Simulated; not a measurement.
# Fe2BSiGd, HSE06: a self-consistent calculation at fixed positions

Program: an electronic-structure code (development build), plane waves with its own PAW datasets. The cell is a crystal's, with a point defect. It was generated, and needn't be a real material.

## Input

Lengths are in Å, energies in eV and positions fractional. Keys for the starting density, mixing and convergence are left out.

```yaml
crystal:
  lattice:
    - [0.013686, 3.972591, 0.087937]
    - [3.819616, 0.013686, 0.137293]
    - [1.733227, 1.875654, -4.899262]
  atoms:
    - { symbol: Fe, position: [0.778777, 0.280955, 0.482477], spin: 4.0 }
    - { symbol: Fe, position: [0.252182, 0.785423, 0.499534], spin: 4.0 }
    - { symbol: B, position: [0.389926, 0.359192, 0.262586] }
    - { symbol: Si, position: [0.620075, 0.633643, 0.747626] }
    - { symbol: Gd, position: [0.020018, 0.043374, 0.984149], spin: 7.0 }
kpoints:
  mp_grid: { grid: [3, 3, 2], shift: [0, 0, 0] }
magnetization:
  spin_polarized: true
scf:
  occupations: { method: fermi_dirac }
hamiltonian:
  pseudopotentials: { kind: paw }
  xc: hse06
basis:
  ecutwfc: 420
```

## Result

The hybrid ran on the mesh above. Its free energy and density were then corrected to a 5×5×4 mesh, by adding the change that a PBE run showed between the two meshes.

- Free energy: -19086.1859 eV per cell, -3817.2372 eV per atom (its zero depends on the PAW datasets)
- Valence electrons: 57
- k-points at the start of the run: 10
- Spin: collinear
- Total spin moment of the cell: about 13.1 μB

Electrons near each atom are the smooth valence density's integral over a sphere (radii in Å: Fe 1.40, B 1.15, Si 1.40, Gd 1.40). The spheres may overlap, only waves up to 11 Å⁻¹ are summed, and the values aren't ionic charges. The spin moments are the program's own, from other spheres that don't overlap.

| Atom | Electrons | Spin moment, μB |
|---|---|---|
| Fe 1 | 15.80 | 3.01 |
| Fe 2 | 15.79 | 2.96 |
| B 3 | 2.62 | -0.19 |
| Si 4 | 3.83 | -0.06 |
| Gd 5 | 15.71 | 7.12 |

Long-wave Fourier components of the smooth valence density, as its integral over the cell times exp(-iG·r), in electrons:

| h k l | d, Å | Re | Im |
|---|---|---|---|
| 0 0 1 | 4.998 | -13.9 | 0.17 |
| 1 0 0 | 3.748 | 11.6 | -1.69 |
| 0 1 0 | 3.651 | 9.70 | -3.42 |
| 1 0 1 | 3.633 | 9.08 | -0.08 |
| 0 1 1 | 3.479 | 7.44 | -1.70 |
| 1 1 1 | 2.756 | -9.82 | 2.48 |
| 1 -1 0 | 2.743 | -9.92 | -1.16 |
| 1 0 -1 | 2.611 | 7.28 | -1.93 |
| 0 1 -1 | 2.604 | 10.7 | -3.64 |
| 1 1 0 | 2.503 | 27.2 | -9.04 |
| 0 0 2 | 2.499 | 26.9 | 4.06 |
| 1 0 2 | 2.497 | 9.41 | 0.82 |
| 1 -1 1 | 2.426 | 27.3 | 4.93 |
| 0 1 2 | 2.424 | 11.7 | -0.56 |

This state isn't known to be the ground state.
